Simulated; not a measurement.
# W2Cd2O8, a composed functional: a self-consistent calculation at fixed positions

Program: an electronic-structure code (development build), plane waves with its own PAW datasets. The cell matches entry 1001751 of the Crystallography Open Database, at 1.016 times its volume per atom.

## Input

Lengths are in Å, energies in eV and positions fractional. Keys for the starting density, mixing and convergence are left out.

```yaml
crystal:
  lattice:
    - [5.05603178, 0.0, 0.0]
    - [0.0, 5.89121355, 0.0]
    - [-0.13516533, 0.0, 5.09707201]
  atoms:
    - { symbol: W, position: [0.0, 0.17847, 0.25] }
    - { symbol: W, position: [0.0, 0.82153, 0.75] }
    - { symbol: Cd, position: [0.5, 0.3027, 0.75] }
    - { symbol: Cd, position: [0.5, 0.6973, 0.25] }
    - { symbol: O, position: [0.242, 0.372, 0.384] }
    - { symbol: O, position: [0.758, 0.372, 0.116] }
    - { symbol: O, position: [0.758, 0.628, 0.616] }
    - { symbol: O, position: [0.242, 0.628, 0.884] }
    - { symbol: O, position: [0.202, 0.096, 0.951] }
    - { symbol: O, position: [0.798, 0.096, 0.549] }
    - { symbol: O, position: [0.798, 0.904, 0.049] }
    - { symbol: O, position: [0.202, 0.904, 0.451] }
kpoints:
  mp_grid: { grid: [4, 3, 4], shift: [0.5, 0.0, 0.5] }
magnetization:
  spin_polarized: false
scf:
  occupations: { method: fermi_dirac }
  lower_state_search: "off"
hamiltonian:
  pseudopotentials: { kind: paw }
  xc: { exchange: { slater: 0.43, rpw86: 0.57 }, correlation: lda }
basis:
  ecutwfc: 420
```

## Result

- Free energy: -41802.3935 eV per cell, -3483.5328 eV per atom (its zero depends on the PAW datasets)
- Energy extrapolated to zero smearing: -41802.3935 eV per cell
- Valence electrons: 116
- k-points at the start of the run: 16
- Spin: not polarised

Electrons near each atom are the smooth valence density's integral over a sphere (radii in Å: W 1.40, Cd 1.40, O 0.95). The spheres may overlap, only waves up to 11 Å⁻¹ are summed, and the values aren't ionic charges.

| Atom | Electrons |
|---|---|
| W 1 | 13.52 |
| W 2 | 13.52 |
| Cd 3 | 18.66 |
| Cd 4 | 18.66 |
| O 5 | 5.76 |
| O 6 | 5.76 |
| O 7 | 5.76 |
| O 8 | 5.76 |
| O 9 | 5.78 |
| O 10 | 5.78 |
| O 11 | 5.78 |
| O 12 | 5.78 |

Long-wave Fourier components of the smooth valence density, as its integral over the cell times exp(-iG·r), in electrons:

| h k l | d, Å | Re | Im |
|---|---|---|---|
| 0 1 0 | 5.891 | 1.25 | 0.00 |
| 1 0 0 | 5.054 | -5.23 | 0.00 |
| 0 1 1 | 3.855 | 6.78 | 0.00 |
| 0 1 -1 | 3.855 | -6.78 | 0.00 |
| 1 1 0 | 3.836 | 21.8 | 0.00 |
| 1 -1 0 | 3.836 | 21.8 | 0.00 |
| 1 1 -1 | 3.095 | 39.0 | 0.00 |
| 1 -1 -1 | 3.095 | -39.0 | 0.00 |
| 1 1 1 | 3.036 | -37.7 | 0.00 |
| 1 -1 1 | 3.036 | 37.7 | 0.00 |
| 0 2 0 | 2.946 | -24.1 | 0.00 |
| 0 2 1 | 2.550 | -8.76 | 0.00 |
| 0 2 -1 | 2.550 | 8.76 | 0.00 |
| 0 0 2 | 2.549 | -20.7 | 0.00 |

This state isn't known to be the ground state.
